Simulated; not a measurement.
# Ni2F4, r2SCAN +U: a self-consistent calculation at fixed positions

Program: an electronic-structure code (development build), plane waves with its own PAW datasets. The cell is a known structure type with other elements put in, at an estimated volume. It was generated, and needn't be a real material.

## Input

Lengths are in Å, energies in eV and positions fractional. Keys for the starting density, mixing and convergence are left out.

```yaml
crystal:
  lattice:
    - [4.72230597, 0.0, 0.0]
    - [0.0, 4.72230597, 0.0]
    - [0.0, 0.0, 3.10421575]
  atoms:
    - { symbol: Ni, position: [0.0, 0.0, 0.0], spin: 2.0 }
    - { symbol: Ni, position: [0.5, 0.5, 0.5], spin: -2.0 }
    - { symbol: F, position: [0.304, 0.304, 0.0] }
    - { symbol: F, position: [0.696, 0.696, 0.0] }
    - { symbol: F, position: [0.804, 0.196, 0.5] }
    - { symbol: F, position: [0.196, 0.804, 0.5] }
kpoints:
  mp_grid: { grid: [4, 4, 6], shift: [0.0, 0.0, 0.5] }
magnetization:
  spin_polarized: true
scf:
  occupations: { method: fermi_dirac }
hamiltonian:
  pseudopotentials: { kind: paw }
  xc: r2scan
  hubbard:
    projectors: all-electron-ortho-atomic
    sites: [{ species: Ni, l: d, u_eff: 1.77 }]
basis:
  ecutwfc: 500
```

## Result

- Free energy: -14931.1119 eV per cell, -2488.5186 eV per atom (its zero depends on the PAW datasets)
- Energy extrapolated to zero smearing: -14931.1119 eV per cell
- Valence electrons: 64
- k-points at the start of the run: 21
- Spin: collinear
- Total spin moment of the cell: about 0.0 μB

Electrons near each atom are the smooth valence density's integral over a sphere (radii in Å: Ni 1.38, F 0.96). The spheres may overlap, only waves up to 11 Å⁻¹ are summed, and the values aren't ionic charges. The spin moments are the program's own, from other spheres that don't overlap.

| Atom | Electrons | Spin moment, μB |
|---|---|---|
| Ni 1 | 17.45 | 1.75 |
| Ni 2 | 17.45 | -1.75 |
| F 3 | 6.77 | -0.03 |
| F 4 | 6.77 | -0.03 |
| F 5 | 6.77 | 0.03 |
| F 6 | 6.77 | 0.03 |

Long-wave Fourier components of the smooth valence density, as its integral over the cell times exp(-iG·r), in electrons:

| h k l | d, Å | Re | Im |
|---|---|---|---|
| 1 1 0 | 3.339 | 30.5 | 0.00 |
| 1 -1 0 | 3.339 | 30.5 | 0.00 |
| 0 1 1 | 2.594 | 18.2 | 0.00 |
| 0 1 -1 | 2.594 | 18.2 | 0.00 |
| 1 0 1 | 2.594 | 18.2 | 0.00 |
| 1 0 -1 | 2.594 | 18.2 | 0.00 |
| 0 2 0 | 2.361 | 9.10 | 0.00 |
| 2 0 0 | 2.361 | 9.10 | 0.00 |
| 1 1 1 | 2.273 | -16.1 | 0.00 |
| 1 1 -1 | 2.273 | -16.1 | 0.00 |
| 1 -1 1 | 2.273 | 16.1 | 0.00 |
| 1 -1 -1 | 2.273 | 16.1 | 0.00 |
| 1 2 0 | 2.112 | 10.0 | 0.00 |
| 1 -2 0 | 2.112 | -10.0 | 0.00 |

This state isn't known to be the ground state.
